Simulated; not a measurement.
# Al8La4, r2SCAN: a self-consistent calculation at fixed positions

Program: an electronic-structure code (development build), plane waves with its own PAW datasets. The cell is a known structure type with other elements put in, at an estimated volume. It was generated, and needn't be a real material.

## Input

Lengths are in Å, energies in eV and positions fractional. Keys for the starting density, mixing and convergence are left out.

```yaml
crystal:
  lattice:
    - [5.57884, 0.0, 0.0]
    - [-2.78942, 4.831418, 0.0]
    - [0.0, 0.0, 9.013261]
  atoms:
    - { symbol: Al, position: [0.833, 0.666, 0.25] }
    - { symbol: Al, position: [0.167, 0.833, 0.75] }
    - { symbol: Al, position: [0.334, 0.167, 0.25] }
    - { symbol: Al, position: [0.167, 0.334, 0.75] }
    - { symbol: Al, position: [0.833, 0.167, 0.25] }
    - { symbol: Al, position: [0.666, 0.833, 0.75] }
    - { symbol: La, position: [0.3333, 0.6667, 0.063] }
    - { symbol: La, position: [0.6666, 0.3333, 0.563] }
    - { symbol: La, position: [0.3333, 0.6667, 0.437] }
    - { symbol: La, position: [0.6667, 0.3334, 0.937] }
    - { symbol: Al, position: [0.0, 0.0, 0.0] }
    - { symbol: Al, position: [0.0, 0.0, 0.5] }
kpoints:
  mp_grid: { grid: [4, 4, 2], shift: [0.0, 0.0, 0.0] }
magnetization:
  spin_polarized: false
scf:
  occupations: { method: fermi_dirac }
  lower_state_search: "off"
hamiltonian:
  pseudopotentials: { kind: paw }
  xc: r2scan
basis:
  ecutwfc: 500
```

## Result

- Free energy: -29387.7282 eV per cell, -2448.9774 eV per atom (its zero depends on the PAW datasets)
- Energy extrapolated to zero smearing: -29387.6176 eV per cell
- Valence electrons: 68
- k-points at the start of the run: 14
- Spin: not polarised

Electrons near each atom are the smooth valence density's integral over a sphere (radii in Å: Al 1.40, La 1.40). The spheres may overlap, only waves up to 11 Å⁻¹ are summed, and the values aren't ionic charges.

| Atom | Electrons |
|---|---|
| Al 1 | 2.21 |
| Al 2 | 2.21 |
| Al 3 | 2.21 |
| Al 4 | 2.21 |
| Al 5 | 2.21 |
| Al 6 | 2.21 |
| La 7 | 8.38 |
| La 8 | 8.38 |
| La 9 | 8.38 |
| La 10 | 8.38 |
| Al 11 | 2.21 |
| Al 12 | 2.21 |

Long-wave Fourier components of the smooth valence density, as the integral over the cell of the density times exp(-iG·r), in electrons:

| h k l | d, Å | Re | Im |
|---|---|---|---|
| 0 1 0 | 4.831 | -9.40 | 0.00 |
| 1 0 0 | 4.831 | -9.40 | 0.00 |
| 1 -1 0 | 4.831 | -9.40 | 0.00 |
| 0 0 2 | 4.507 | 12.9 | 0.00 |
| 0 1 1 | 4.258 | 6.10 | 0.00 |
| 0 1 -1 | 4.258 | -6.11 | 0.00 |
| 1 0 1 | 4.258 | -6.10 | 0.00 |
| 1 0 -1 | 4.258 | 6.11 | 0.00 |
| 1 -1 1 | 4.258 | 6.11 | 0.00 |
| 1 -1 -1 | 4.258 | -6.11 | 0.00 |
| 0 1 2 | 3.296 | -5.66 | 0.00 |
| 0 1 -2 | 3.296 | -5.65 | 0.00 |
| 1 0 2 | 3.296 | -5.66 | 0.00 |
| 1 0 -2 | 3.296 | -5.65 | 0.00 |

This state isn't known to be the ground state.
